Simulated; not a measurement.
# S4Au2Co2, LDA with spin-orbit coupling: a self-consistent calculation at fixed positions

Program: an electronic-structure code (development build), plane waves with its own PAW datasets. The cell is a known structure type with other elements put in, at an estimated volume. It was generated, and needn't be a real material.

## Input

Lengths are in Å, energies in eV and positions fractional. Keys for the starting density, mixing and convergence are left out.

```yaml
crystal:
  lattice:
    - [1.56104834, 2.70381482, 0.0]
    - [-1.56104834, 2.70381482, 0.0]
    - [0.0, 0.0, 14.57858303]
  atoms:
    - { symbol: S, position: [0.0, 0.0, 0.156] }
    - { symbol: S, position: [0.0, 0.0, 0.656] }
    - { symbol: S, position: [0.0, 0.0, 0.344] }
    - { symbol: S, position: [0.0, 0.0, 0.844] }
    - { symbol: Au, position: [0.0, 0.0, 0.5] }
    - { symbol: Au, position: [0.0, 0.0, 0.0] }
    - { symbol: Co, position: [0.3333, 0.3334, 0.25], spin: 3, spin_axis: [0.0, 0.0, 1.0] }
    - { symbol: Co, position: [0.6666, 0.6667, 0.75], spin: 3, spin_axis: [0.0, 0.0, 1.0] }
kpoints:
  mp_grid: { grid: [7, 7, 2], shift: [0.0, 0.0, 0.0] }
magnetization:
  noncollinear: true
  spin_orbit: true
scf:
  occupations: { method: cold, width: 0.1943 }
hamiltonian:
  pseudopotentials: { kind: paw_fr }
  xc: lda
basis:
  ecutwfc: 420
```

## Result

- Free energy: -39407.4358 eV per cell, -4925.9295 eV per atom (its zero depends on the PAW datasets)
- Energy extrapolated to zero smearing: -39407.4363 eV per cell
- Valence electrons: 96
- k-points at the start of the run: 56
- Spin: spinor wavefunctions
- Total spin moment of the cell: about (0.0, 0.0, 1.5) μB

Electrons near each atom are the smooth valence density's integral over a sphere (radii in Å: S 1.32, Au 1.40, Co 1.39). The spheres may overlap, only waves up to 11 Å⁻¹ are summed, and the values aren't ionic charges. The spin moments are the program's own, under a smooth weight round each atom that overlaps its neighbours', so an atom can show some of a neighbour's spin and they needn't add up to the total.

| Atom | Electrons | Spin moment (x, y, z), μB |
|---|---|---|
| S 1 | 5.55 | 0.00, 0.00, 0.07 |
| S 2 | 5.55 | 0.00, 0.00, 0.07 |
| S 3 | 5.55 | 0.00, 0.00, 0.07 |
| S 4 | 5.55 | 0.00, 0.00, 0.07 |
| Au 5 | 17.93 | 0.00, 0.00, 0.02 |
| Au 6 | 17.93 | 0.00, 0.00, 0.02 |
| Co 7 | 17.36 | 0.00, 0.00, 0.55 |
| Co 8 | 17.36 | 0.00, 0.00, 0.55 |

Long-wave Fourier components of the smooth valence density, as its integral over the cell times exp(-iG·r), in electrons:

| h k l | d, Å | Re | Im |
|---|---|---|---|
| 0 0 2 | 7.289 | -5.20 | 0.00 |
| 0 0 4 | 3.645 | 45.0 | 0.00 |
| 0 1 0 | 2.704 | 17.5 | 0.00 |
| 1 0 0 | 2.704 | 17.5 | 0.00 |
| 1 1 0 | 2.704 | 17.5 | 0.00 |
| 0 1 1 | 2.659 | -20.4 | 0.01 |
| 0 1 -1 | 2.659 | 20.4 | -0.01 |
| 1 0 1 | 2.659 | -20.4 | -0.01 |
| 1 0 -1 | 2.659 | 20.4 | 0.01 |
| 1 1 1 | 2.659 | 20.4 | 0.00 |
| 1 1 -1 | 2.659 | -20.4 | 0.00 |
| 0 1 2 | 2.535 | 28.3 | 0.00 |
| 0 1 -2 | 2.535 | 28.3 | 0.00 |
| 1 0 2 | 2.535 | 28.3 | 0.00 |

This state isn't known to be the ground state.
